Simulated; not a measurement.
# Mn4Sb2C6Ir2, a composed functional: a self-consistent calculation at fixed positions

Program: an electronic-structure code (development build), plane waves with its own PAW datasets. The cell is a stack of two films. It was generated, and needn't be a real material.

## Input

Lengths are in Å, energies in eV and positions fractional. Keys for the starting density, mixing and convergence are left out.

```yaml
crystal:
  lattice:
    - [4.253349, -0.099771, 0.07216]
    - [-0.099771, 4.109855, -0.033907]
    - [0.195224, -0.091734, 11.18435]
  atoms:
    - { symbol: Mn, position: [0.358743, 0.755168, 0.272432], spin: 4.5 }
    - { symbol: Mn, position: [0.853963, 0.191869, 0.2959], spin: -4.5 }
    - { symbol: Sb, position: [0.881986, 0.78442, 0.121609], spin: 0.0 }
    - { symbol: Sb, position: [0.300463, 0.200136, 0.466684], spin: 0.0 }
    - { symbol: Mn, position: [0.848011, 0.713992, 0.46311], spin: 4.5 }
    - { symbol: Mn, position: [0.268819, 0.280279, 0.110247], spin: -4.5 }
    - { symbol: C, position: [0.368172, 0.915419, 0.638871], spin: 0.0 }
    - { symbol: C, position: [0.654961, 0.190577, 0.853058], spin: 0.0 }
    - { symbol: C, position: [0.361076, 0.374418, 0.650103], spin: 0.0 }
    - { symbol: C, position: [0.077688, 0.181846, 0.879719], spin: 0.0 }
    - { symbol: C, position: [0.808809, 0.628686, 0.741664], spin: 0.0 }
    - { symbol: C, position: [0.770577, 0.726964, 0.937342], spin: 0.0 }
    - { symbol: Ir, position: [0.363234, 0.625907, 0.83661], spin: 1.0 }
    - { symbol: Ir, position: [0.832935, 0.21741, 0.641747], spin: -1.0 }
kpoints:
  mp_grid: { grid: [4, 5, 2], shift: [0.0, 0.0, 0.5] }
magnetization:
  spin_polarized: true
scf:
  occupations: { method: fermi_dirac }
hamiltonian:
  pseudopotentials: { kind: paw }
  xc: { exchange: { pbe: 0.17, b88: 0.83 }, correlation: vwn5 }
basis:
  ecutwfc: 420
```

## Result

- Free energy: -54477.8018 eV per cell, -3891.2716 eV per atom (its zero depends on the PAW datasets)
- Energy extrapolated to zero smearing: -54477.6315 eV per cell
- Valence electrons: 148
- k-points at the start of the run: 20
- Spin: collinear
- Total spin moment of the cell: about 0.6 μB

Electrons near each atom are the smooth valence density's integral over a sphere (radii in Å: Mn 1.40, Sb 1.40, C 1.06, Ir 1.40). The spheres may overlap, only waves up to 11 Å⁻¹ are summed, and the values aren't ionic charges. The spin moments are the program's own, from other spheres that don't overlap.

| Atom | Electrons | Spin moment, μB |
|---|---|---|
| Mn 1 | 14.32 | 3.12 |
| Mn 2 | 14.40 | -2.90 |
| Sb 3 | 13.44 | 0.01 |
| Sb 4 | 13.39 | -0.01 |
| Mn 5 | 14.16 | 3.67 |
| Mn 6 | 14.21 | -3.42 |
| C 7 | 3.49 | 0.02 |
| C 8 | 3.43 | -0.01 |
| C 9 | 3.71 | 0.02 |
| C 10 | 3.40 | 0.07 |
| C 11 | 3.57 | 0.00 |
| C 12 | 3.50 | 0.03 |
| Ir 13 | 15.97 | -0.01 |
| Ir 14 | 16.18 | 0.02 |

Long-wave Fourier components of the smooth valence density, as its integral over the cell times exp(-iG·r), in electrons:

| h k l | d, Å | Re | Im |
|---|---|---|---|
| 0 0 1 | 11.178 | -10.9 | -10.2 |
| 0 0 2 | 5.589 | -10.7 | -2.79 |
| 1 0 0 | 4.248 | 6.76 | -1.31 |
| 0 1 0 | 4.106 | -0.42 | -3.34 |
| 1 0 1 | 4.016 | -8.41 | -19.3 |
| 1 0 -1 | 3.927 | -0.09 | -2.23 |
| 0 1 -1 | 3.873 | -11.6 | 20.2 |
| 0 1 1 | 3.835 | -2.50 | -0.38 |
| 0 0 3 | 3.726 | -15.2 | -1.92 |
| 1 0 2 | 3.438 | 10.7 | -9.77 |
| 0 1 -2 | 3.333 | 15.5 | 2.20 |
| 1 0 -2 | 3.328 | 3.40 | 10.3 |
| 0 1 2 | 3.285 | -13.4 | -7.83 |
| 1 -1 0 | 3.025 | 12.7 | 12.2 |

A later search on this cell and these settings reached a state 2.5 meV per atom lower, so the state above isn't the ground state.
